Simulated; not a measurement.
# Bi2O, ωPBEh: a self-consistent calculation at fixed positions

Program: an electronic-structure code (development build), plane waves with its own PAW datasets. The system is an isolated atom, molecule or cluster in a periodic box.

## Input

Lengths are in Å, energies in eV and positions fractional. Keys for the starting density, mixing and convergence are left out.

```yaml
crystal:
  lattice:
    - [8.624784, 0.0, 0.0]
    - [0.0, 11.190513, 0.0]
    - [0.0, 0.0, 9.656622]
  atoms:
    - { symbol: Bi, position: [0.469839521, 0.362116071, 0.580364173] }
    - { symbol: Bi, position: [0.471357751, 0.637883929, 0.546794857] }
    - { symbol: O, position: [0.530160479, 0.492471138, 0.419635827] }
kpoints:
  mp_grid: { grid: [1, 1, 1], shift: [0, 0, 0] }
magnetization:
  spin_polarized: false
scf:
  occupations: { method: gaussian, width: 0.0601 }
hamiltonian:
  pseudopotentials: { kind: paw }
  xc: wpbeh
basis:
  ecutwfc: 420
```

## Result

- Free energy: -25338.0983 eV per cell, -8446.0328 eV per atom (its zero depends on the PAW datasets)
- Valence electrons: 36
- k-points at the start of the run: 1
- Spin: not polarised

Electrons near each atom are the smooth valence density's integral over a sphere (radii in Å: Bi 1.40, O 0.95). The spheres may overlap, only waves up to 11 Å⁻¹ are summed, and the values aren't ionic charges.

| Atom | Electrons |
|---|---|
| Bi 1 | 12.68 |
| Bi 2 | 12.73 |
| O 3 | 5.60 |

Long-wave Fourier components of the smooth valence density, as its integral over the cell times exp(-iG·r), in electrons:

| h k l | d, Å | Re | Im |
|---|---|---|---|
| 0 1 0 | 11.191 | -24.5 | -0.32 |
| 0 0 1 | 9.657 | -30.5 | 7.76 |
| 1 0 0 | 8.625 | -32.5 | -3.82 |
| 0 1 1 | 7.311 | 22.5 | -4.31 |
| 0 1 -1 | 7.311 | 18.9 | 3.25 |
| 1 1 0 | 6.831 | 22.2 | 2.24 |
| 1 -1 0 | 6.831 | 22.2 | 1.72 |
| 1 0 1 | 6.433 | 30.0 | -3.51 |
| 1 0 -1 | 6.433 | 25.3 | 10.1 |
| 0 2 0 | 5.595 | 2.14 | 0.58 |
| 1 1 1 | 5.577 | -22.2 | 1.69 |
| 1 1 -1 | 5.577 | -15.7 | -4.10 |
| 1 -1 1 | 5.577 | -18.9 | 1.42 |
| 1 -1 -1 | 5.577 | -18.6 | -5.85 |

This state isn't known to be the ground state.
